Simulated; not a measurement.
# Eu2P2, r2SCAN +U: a self-consistent calculation at fixed positions

Program: an electronic-structure code (development build), plane waves with its own PAW datasets. The cell is a known structure type with other elements put in, at an estimated volume. It was generated, and needn't be a real material.

## Input

Lengths are in Å, energies in eV and positions fractional. Keys for the starting density, mixing and convergence are left out.

```yaml
crystal:
  lattice:
    - [2.67904706, 2.67904706, 5.35809412]
    - [5.35809412, 2.67904706, 2.67904706]
    - [2.67904706, 5.35809412, 2.67904706]
  atoms:
    - { symbol: Eu, position: [0.0, 0.0, 0.0], spin: 7.0 }
    - { symbol: Eu, position: [0.5, 0.5, 0.5], spin: -7.0 }
    - { symbol: P, position: [0.25, 0.25, 0.25] }
    - { symbol: P, position: [0.75, 0.75, 0.75] }
kpoints:
  mp_grid: { grid: [6, 6, 6], shift: [0.5, 0.5, 0.5] }
magnetization:
  spin_polarized: true
scf:
  occupations: { method: fermi_dirac }
hamiltonian:
  pseudopotentials: { kind: paw }
  xc: r2scan
  hubbard:
    projectors: all-electron-ortho-atomic
    sites: [{ species: Eu, l: f, u: 6.36, j: 0.84 }]
basis:
  ecutwfc: 500
```

## Result

- Free energy: -19080.6854 eV per cell, -4770.1714 eV per atom (its zero depends on the PAW datasets)
- Energy extrapolated to zero smearing: -19080.6738 eV per cell
- Valence electrons: 44
- k-points at the start of the run: 108 (the crystal's symmetry wasn't imposed)
- Spin: collinear
- Total spin moment of the cell: about 0.0 μB

Electrons near each atom are the smooth valence density's integral over a sphere (radii in Å: Eu 1.40, P 1.39). The spheres may overlap, only waves up to 11 Å⁻¹ are summed, and the values aren't ionic charges. The spin moments are the program's own, from other spheres that don't overlap.

| Atom | Electrons | Spin moment, μB |
|---|---|---|
| Eu 1 | 14.94 | 6.03 |
| Eu 2 | 14.94 | -6.03 |
| P 3 | 4.95 | 0.00 |
| P 4 | 4.95 | 0.00 |

Long-wave Fourier components of the smooth valence density, as its integral over the cell times exp(-iG·r), in electrons:

| h k l | d, Å | Re | Im |
|---|---|---|---|
| 0 1 1 | 3.094 | 15.6 | 0.00 |
| 1 0 1 | 3.094 | 15.6 | 0.00 |
| 1 1 0 | 3.094 | 15.6 | 0.00 |
| 2 2 2 | 3.094 | 15.6 | 0.00 |
| 1 2 1 | 2.679 | 19.9 | 0.00 |
| 2 1 1 | 2.679 | 19.9 | 0.00 |
| 1 1 2 | 2.679 | 19.9 | 0.00 |
| 0 1 -1 | 1.894 | 10.8 | 0.00 |
| 1 0 -1 | 1.894 | 10.8 | 0.00 |
| 1 -1 0 | 1.894 | 10.8 | 0.00 |
| 2 3 3 | 1.894 | 10.8 | 0.00 |
| 3 2 3 | 1.894 | 10.8 | 0.00 |
| 3 3 2 | 1.894 | 10.8 | 0.00 |
| 1 -1 1 | 1.634 | -0.05 | 0.00 |

This state isn't known to be the ground state.
